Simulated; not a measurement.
# Rh8Y4, PBE: a self-consistent calculation at fixed positions

Program: an electronic-structure code (development build), plane waves with its own PAW datasets. The cell matches entry 1523667 of the Crystallography Open Database, at 0.990 times its volume per atom.

## Input

Lengths are in Å, energies in eV and positions fractional. Keys for the starting density, mixing and convergence are left out.

```yaml
crystal:
  lattice:
    - [0.0, 3.73676456, 3.73676456]
    - [7.47352912, 0.0, 7.47352912]
    - [3.73676456, 3.73676456, 0.0]
  atoms:
    - { symbol: Rh, position: [0.625, 0.3125, 0.625], spin: 1.0 }
    - { symbol: Rh, position: [0.625, 0.8125, 0.625], spin: 1.0 }
    - { symbol: Rh, position: [0.125, 0.3125, 0.625], spin: 1.0 }
    - { symbol: Rh, position: [0.125, 0.8125, 0.625], spin: 1.0 }
    - { symbol: Rh, position: [0.625, 0.3125, 0.125], spin: 1.0 }
    - { symbol: Rh, position: [0.625, 0.8125, 0.125], spin: 1.0 }
    - { symbol: Rh, position: [0.625, 0.0625, 0.625], spin: 1.0 }
    - { symbol: Rh, position: [0.625, 0.5625, 0.625], spin: 1.0 }
    - { symbol: "Y", position: [0.0, 0.0, 0.0] }
    - { symbol: "Y", position: [0.0, 0.5, 0.0] }
    - { symbol: "Y", position: [0.25, 0.125, 0.25] }
    - { symbol: "Y", position: [0.25, 0.625, 0.25] }
kpoints:
  mp_grid: { grid: [4, 2, 4], shift: [0.0, 0.5, 0.0] }
magnetization:
  spin_polarized: true
scf:
  occupations: { method: gaussian, width: 0.0114 }
hamiltonian:
  pseudopotentials: { kind: paw }
  xc: pbe
basis:
  ecutwfc: 420
```

## Result

- Free energy: -66626.5447 eV per cell, -5552.2121 eV per atom (its zero depends on the PAW datasets)
- Energy extrapolated to zero smearing: -66626.5441 eV per cell
- Valence electrons: 180
- k-points at the start of the run: 16 (the crystal's symmetry wasn't imposed)
- Spin: collinear
- Total spin moment of the cell: about 0.1 μB

Electrons near each atom are the smooth valence density's integral over a sphere (radii in Å: Rh 1.40, Y 1.40). The spheres may overlap, only waves up to 11 Å⁻¹ are summed, and the values aren't ionic charges. The spin moments are the program's own, from other spheres that don't overlap.

| Atom | Electrons | Spin moment, μB |
|---|---|---|
| Rh 1 | 16.43 | 0.01 |
| Rh 2 | 16.43 | 0.01 |
| Rh 3 | 16.43 | 0.01 |
| Rh 4 | 16.43 | 0.01 |
| Rh 5 | 16.43 | 0.01 |
| Rh 6 | 16.43 | 0.01 |
| Rh 7 | 16.43 | 0.01 |
| Rh 8 | 16.43 | 0.01 |
| Y 9 | 8.99 | 0.00 |
| Y 10 | 8.99 | 0.00 |
| Y 11 | 8.99 | 0.00 |
| Y 12 | 8.99 | 0.00 |

Long-wave Fourier components of the smooth valence density, as its integral over the cell times exp(-iG·r), in electrons:

| h k l | d, Å | Re | Im |
|---|---|---|---|
| 0 0 1 | 4.315 | -23.4 | 23.4 |
| 0 2 0 | 4.315 | -23.4 | 23.4 |
| 1 0 0 | 4.315 | -23.4 | 23.4 |
| 1 2 1 | 4.315 | -23.4 | -23.4 |
| 0 2 -1 | 2.642 | 17.6 | 0.00 |
| 1 0 -1 | 2.642 | 17.7 | 0.00 |
| 1 2 2 | 2.642 | 17.7 | 0.00 |
| 1 4 1 | 2.642 | 17.6 | 0.00 |
| 1 -2 0 | 2.642 | 17.6 | 0.00 |
| 2 2 1 | 2.642 | 17.7 | 0.00 |
| 0 2 2 | 2.253 | 29.4 | 29.4 |
| 0 4 1 | 2.253 | 29.5 | 29.5 |
| 1 0 2 | 2.253 | 29.5 | 29.5 |
| 1 2 -1 | 2.253 | 29.5 | -29.5 |

This state isn't known to be the ground state.
